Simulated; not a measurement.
# NdS3, a composed functional: a self-consistent calculation at fixed positions

Program: an electronic-structure code (development build), plane waves with its own PAW datasets. The cell is a known structure type with other elements put in, at an estimated volume. It was generated, and needn't be a real material.

## Input

Lengths are in Å, energies in eV and positions fractional. Keys for the starting density, mixing and convergence are left out.

```yaml
crystal:
  lattice:
    - [4.478896, 0.0, 0.0]
    - [0.0, 4.478896, 0.0]
    - [0.0, 0.0, 4.478896]
  atoms:
    - { symbol: Nd, position: [0.0, 0.0, 0.0] }
    - { symbol: S, position: [0.0, 0.5, 0.5] }
    - { symbol: S, position: [0.5, 0.0, 0.5] }
    - { symbol: S, position: [0.5, 0.5, 0.0] }
kpoints:
  mp_grid: { grid: [4, 4, 4], shift: [0.0, 0.0, 0.0] }
magnetization:
  spin_polarized: false
scf:
  occupations: { method: tetrahedron }
hamiltonian:
  pseudopotentials: { kind: paw }
  xc: { exchange: r2scan, correlation: pbesol }
basis:
  ecutwfc: 500
```

## Result

- Free energy: -10081.4681 eV per cell, -2520.3670 eV per atom (its zero depends on the PAW datasets)
- Valence electrons: 32
- k-points at the start of the run: 36 (the crystal's symmetry wasn't imposed)
- Spin: not polarised

Electrons near each atom are the smooth valence density's integral over a sphere (radii in Å: Nd 1.40, S 1.32). The spheres may overlap, only waves up to 11 Å⁻¹ are summed, and the values aren't ionic charges.

| Atom | Electrons |
|---|---|
| Nd 1 | 11.30 |
| S 2 | 5.07 |
| S 3 | 5.07 |
| S 4 | 5.07 |

Long-wave Fourier components of the smooth valence density, as its integral over the cell times exp(-iG·r), in electrons:

| h k l | d, Å | Re | Im |
|---|---|---|---|
| 0 0 1 | 4.479 | 5.24 | 0.00 |
| 0 1 0 | 4.479 | 5.24 | 0.00 |
| 1 0 0 | 4.479 | 5.24 | 0.00 |
| 0 1 1 | 3.167 | 4.03 | 0.00 |
| 0 1 -1 | 3.167 | 4.03 | 0.00 |
| 1 0 1 | 3.167 | 4.03 | 0.00 |
| 1 0 -1 | 3.167 | 4.03 | 0.00 |
| 1 1 0 | 3.167 | 4.03 | 0.00 |
| 1 -1 0 | 3.167 | 4.03 | 0.00 |
| 1 1 1 | 2.586 | 11.0 | 0.00 |
| 1 1 -1 | 2.586 | 11.0 | 0.00 |
| 1 -1 1 | 2.586 | 11.0 | 0.00 |
| 1 -1 -1 | 2.586 | 11.0 | 0.00 |
| 0 0 2 | 2.239 | 7.77 | 0.00 |

This state isn't known to be the ground state.
